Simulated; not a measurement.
# YSi2Rh2, a composed functional: a self-consistent calculation at fixed positions

Program: an electronic-structure code (development build), plane waves with its own PAW datasets. The cell is a known structure type with other elements put in, then strained and with its atoms displaced. It was generated, and needn't be a real material.

## Input

Lengths are in Å, energies in eV and positions fractional. Keys for the starting density, mixing and convergence are left out.

```yaml
crystal:
  lattice:
    - [-0.012356, 4.158341, 0.035001]
    - [3.983623, -0.012356, 0.000732]
    - [1.984769, 2.031714, -4.781862]
  atoms:
    - { symbol: "Y", position: [0.015062, 0.989177, 0.035789] }
    - { symbol: Si, position: [0.36632, 0.369073, 0.240617] }
    - { symbol: Si, position: [0.64072, 0.63322, 0.756462] }
    - { symbol: Rh, position: [0.712531, 0.267904, 0.504238] }
    - { symbol: Rh, position: [0.270623, 0.740484, 0.512814] }
kpoints:
  mp_grid: { grid: [5, 5, 4], shift: [0.5, 0.5, 0.5] }
magnetization:
  spin_polarized: false
scf:
  occupations: { method: cold, width: 0.0378 }
  lower_state_search: "off"
hamiltonian:
  pseudopotentials: { kind: paw }
  xc: { exchange: { rpw86: 0.81, pbe: 0.19 }, correlation: vwn5 }
basis:
  ecutwfc: 420
```

## Result

- Free energy: -18225.5118 eV per cell, -3645.1024 eV per atom (its zero depends on the PAW datasets)
- Energy extrapolated to zero smearing: -18225.5118 eV per cell
- Valence electrons: 53
- k-points at the start of the run: 50
- Spin: not polarised

Electrons near each atom are the smooth valence density's integral over a sphere (radii in Å: Y 1.40, Si 1.40, Rh 1.40). The spheres may overlap, only waves up to 11 Å⁻¹ are summed, and the values aren't ionic charges.

| Atom | Electrons |
|---|---|
| Y 1 | 8.96 |
| Si 2 | 4.04 |
| Si 3 | 4.09 |
| Rh 4 | 16.71 |
| Rh 5 | 16.69 |

Long-wave Fourier components of the smooth valence density, as its integral over the cell times exp(-iG·r), in electrons:

| h k l | d, Å | Re | Im |
|---|---|---|---|
| 0 0 1 | 4.799 | -20.1 | -0.26 |
| 1 0 0 | 3.839 | -0.44 | -0.85 |
| 1 0 1 | 3.792 | 8.62 | -2.08 |
| 0 1 0 | 3.680 | 1.89 | 0.51 |
| 0 1 1 | 3.679 | 5.11 | -1.14 |
| 1 -1 0 | 2.885 | -13.1 | -2.46 |
| 1 1 1 | 2.868 | -13.8 | -0.71 |
| 1 0 -1 | 2.557 | 8.05 | 0.82 |
| 1 0 2 | 2.515 | 0.03 | -1.95 |
| 0 1 -1 | 2.495 | 6.78 | 1.23 |
| 0 1 2 | 2.494 | 3.93 | -1.46 |
| 1 -1 -1 | 2.485 | 21.4 | 2.57 |
| 1 1 0 | 2.475 | 21.7 | 0.36 |
| 1 -1 1 | 2.460 | 20.8 | -1.08 |

This state isn't known to be the ground state.
